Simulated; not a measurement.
# Bi2Si, r2SCAN: a self-consistent calculation at fixed positions

Program: an electronic-structure code (development build), plane waves with its own PAW datasets. The cell is a known structure type with other elements put in, then strained and with its atoms displaced. It was generated, and needn't be a real material.

## Input

Lengths are in Å, energies in eV and positions fractional. Keys for the starting density, mixing and convergence are left out.

```yaml
crystal:
  lattice:
    - [0.003186, 3.956893, 3.866048]
    - [3.889916, 0.056719, 3.812515]
    - [3.856661, 3.870105, 0.089974]
  atoms:
    - { symbol: Bi, position: [0.155556, 0.322523, 0.247164] }
    - { symbol: Bi, position: [0.813177, 0.770849, 0.675073] }
    - { symbol: Si, position: [0.935914, 0.006753, 0.104798] }
kpoints:
  mp_grid: { grid: [4, 4, 4], shift: [0.0, 0.5, 0.5] }
magnetization:
  spin_polarized: false
scf:
  occupations: { method: fermi_dirac, width: 0.0737 }
  lower_state_search: "off"
hamiltonian:
  pseudopotentials: { kind: paw }
  xc: r2scan
basis:
  ecutwfc: 500
```

## Result

- Free energy: -25458.5417 eV per cell, -8486.1806 eV per atom (its zero depends on the PAW datasets)
- Energy extrapolated to zero smearing: -25458.5224 eV per cell
- Valence electrons: 34
- k-points at the start of the run: 32
- Spin: not polarised

Electrons near each atom are the smooth valence density's integral over a sphere (radii in Å: Bi 1.40, Si 1.40). The spheres may overlap, only waves up to 11 Å⁻¹ are summed, and the values aren't ionic charges.

| Atom | Electrons |
|---|---|
| Bi 1 | 12.67 |
| Bi 2 | 12.79 |
| Si 3 | 2.97 |

Long-wave Fourier components of the smooth valence density, as its integral over the cell times exp(-iG·r), in electrons:

| h k l | d, Å | Re | Im |
|---|---|---|---|
| 1 1 1 | 4.503 | -0.16 | -0.81 |
| 1 0 0 | 4.497 | 12.3 | 1.90 |
| 0 1 0 | 4.414 | -1.14 | 0.94 |
| 0 0 1 | 4.364 | -2.97 | -2.46 |
| 1 0 1 | 3.883 | -16.2 | -6.86 |
| 0 1 1 | 3.872 | -16.9 | -0.29 |
| 1 1 0 | 3.792 | -16.4 | 4.19 |
| 2 1 1 | 2.765 | 12.5 | 1.81 |
| 1 -1 0 | 2.753 | 11.1 | 4.63 |
| 1 1 2 | 2.731 | 13.7 | 3.44 |
| 1 2 1 | 2.722 | 14.4 | -3.65 |
| 1 0 -1 | 2.696 | 10.6 | -0.95 |
| 0 1 -1 | 2.664 | 12.1 | -6.55 |
| 2 0 1 | 2.364 | -6.95 | -3.49 |

This state isn't known to be the ground state.
